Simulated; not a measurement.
# N2W, a composed functional: a self-consistent calculation at fixed positions

Program: an electronic-structure code (development build), plane waves with its own PAW datasets. The cell is a crystal's, with a point defect. It was generated, and needn't be a real material.

## Input

Lengths are in Å, energies in eV and positions fractional. Keys for the starting density, mixing and convergence are left out.

```yaml
crystal:
  lattice:
    - [1.425208, 2.405278, -0.016803]
    - [-1.45823, 2.424344, 0.007798]
    - [-0.048181, -0.010182, 5.867369]
  atoms:
    - { symbol: "N", position: [0.00402, 0.021301, 0.000373] }
    - { symbol: "N", position: [0.970601, 0.020241, 0.510735] }
    - { symbol: W, position: [0.369819, 0.3244, 0.764037] }
kpoints:
  mp_grid: { grid: [5, 5, 2], shift: [0, 0, 0] }
magnetization:
  spin_polarized: false
scf:
  occupations: { method: fermi_dirac, width: 0.1486 }
hamiltonian:
  pseudopotentials: { kind: paw }
  xc:
    exchange: pbe
    correlation: pbe
    exx: { coeff: 0.184, omega: 0.209 }
basis:
  ecutwfc: 420
```

## Result

The hybrid ran on the mesh above. Its free energy and density were then corrected to a 7×7×3 mesh, by adding the change that a PBE run showed between the two meshes.

- Free energy: -11149.6906 eV per cell, -3716.5635 eV per atom (its zero depends on the PAW datasets)
- Valence electrons: 24
- k-points at the start of the run: 26
- Spin: not polarised

Electrons near each atom are the smooth valence density's integral over a sphere (radii in Å: N 1.02, W 1.40). The spheres may overlap, only waves up to 11 Å⁻¹ are summed, and the values aren't ionic charges.

| Atom | Electrons |
|---|---|
| N 1 | 4.69 |
| N 2 | 4.59 |
| W 3 | 12.80 |

Long-wave Fourier components of the smooth valence density, as its integral over the cell times exp(-iG·r), in electrons:

| h k l | d, Å | Re | Im |
|---|---|---|---|
| 0 0 1 | 5.867 | 1.01 | 11.6 |
| 0 0 2 | 2.933 | -0.53 | 0.81 |
| 0 1 0 | 2.490 | 2.95 | -5.77 |
| 1 0 0 | 2.461 | 1.53 | -3.60 |
| 1 1 0 | 2.415 | 3.42 | 4.80 |
| 0 1 1 | 2.303 | 4.36 | -2.46 |
| 1 0 -1 | 2.283 | -3.74 | 2.34 |
| 0 1 -1 | 2.282 | -4.62 | 1.58 |
| 1 0 1 | 2.256 | 3.23 | -3.90 |
| 1 1 -1 | 2.236 | 4.30 | 1.29 |
| 1 1 1 | 2.230 | -4.63 | -1.55 |
| 0 0 3 | 1.956 | -0.90 | -3.13 |
| 0 1 2 | 1.910 | 5.68 | 2.14 |
| 1 0 -2 | 1.901 | 5.32 | 3.47 |

This state isn't known to be the ground state.
